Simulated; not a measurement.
# LuSe2, a composed functional: a self-consistent calculation at fixed positions

Program: an electronic-structure code (development build), plane waves with its own PAW datasets. The cell is a known structure type with other elements put in, then strained and with its atoms displaced. It was generated, and needn't be a real material.

## Input

Lengths are in Å, energies in eV and positions fractional. Keys for the starting density, mixing and convergence are left out.

```yaml
crystal:
  lattice:
    - [1.867292, 3.251929, -0.001558]
    - [-1.866675, 3.251573, -0.001114]
    - [-0.000683, -0.002371, 5.73174]
  atoms:
    - { symbol: Lu, position: [0.004625, 0.940827, 0.995204] }
    - { symbol: Se, position: [0.345863, 0.278304, 0.713781] }
    - { symbol: Se, position: [0.67679, 0.681107, 0.265515] }
kpoints:
  mp_grid: { grid: [6, 6, 3], shift: [0.5, 0.5, 0.5] }
magnetization:
  spin_polarized: false
scf:
  occupations: { method: fermi_dirac, width: 0.0315 }
  lower_state_search: "off"
hamiltonian:
  pseudopotentials: { kind: paw }
  xc: { exchange: { pbe: 0.49, slater: 0.51 }, correlation: lda }
basis:
  ecutwfc: 420
```

## Result

- Free energy: -25542.2349 eV per cell, -8514.0783 eV per atom (its zero depends on the PAW datasets)
- Energy extrapolated to zero smearing: -25542.2309 eV per cell
- Valence electrons: 57
- k-points at the start of the run: 54
- Spin: not polarised

Electrons near each atom are the smooth valence density's integral over a sphere (radii in Å: Lu 1.40, Se 1.40). The spheres may overlap, only waves up to 11 Å⁻¹ are summed, and the values aren't ionic charges.

| Atom | Electrons |
|---|---|
| Lu 1 | 23.16 |
| Se 2 | 15.07 |
| Se 3 | 15.14 |

Long-wave Fourier components of the smooth valence density, as its integral over the cell times exp(-iG·r), in electrons:

| h k l | d, Å | Re | Im |
|---|---|---|---|
| 0 0 1 | 5.732 | 17.4 | 0.37 |
| 1 1 0 | 3.252 | 1.58 | 5.19 |
| 1 0 0 | 3.239 | 6.38 | 0.32 |
| 0 1 0 | 3.238 | 9.91 | 5.67 |
| 0 0 2 | 2.866 | -3.24 | -1.61 |
| 1 1 -1 | 2.829 | 33.4 | 4.94 |
| 1 1 1 | 2.827 | 2.39 | 4.49 |
| 1 0 -1 | 2.820 | 0.54 | 1.22 |
| 0 1 -1 | 2.819 | -3.07 | 4.40 |
| 0 1 1 | 2.819 | 35.6 | 10.5 |
| 1 0 1 | 2.819 | 36.1 | -0.10 |
| 1 1 -2 | 2.151 | 19.7 | 3.19 |
| 1 1 2 | 2.149 | 26.7 | 7.99 |
| 1 0 -2 | 2.147 | 25.7 | -3.71 |

This state isn't known to be the ground state.
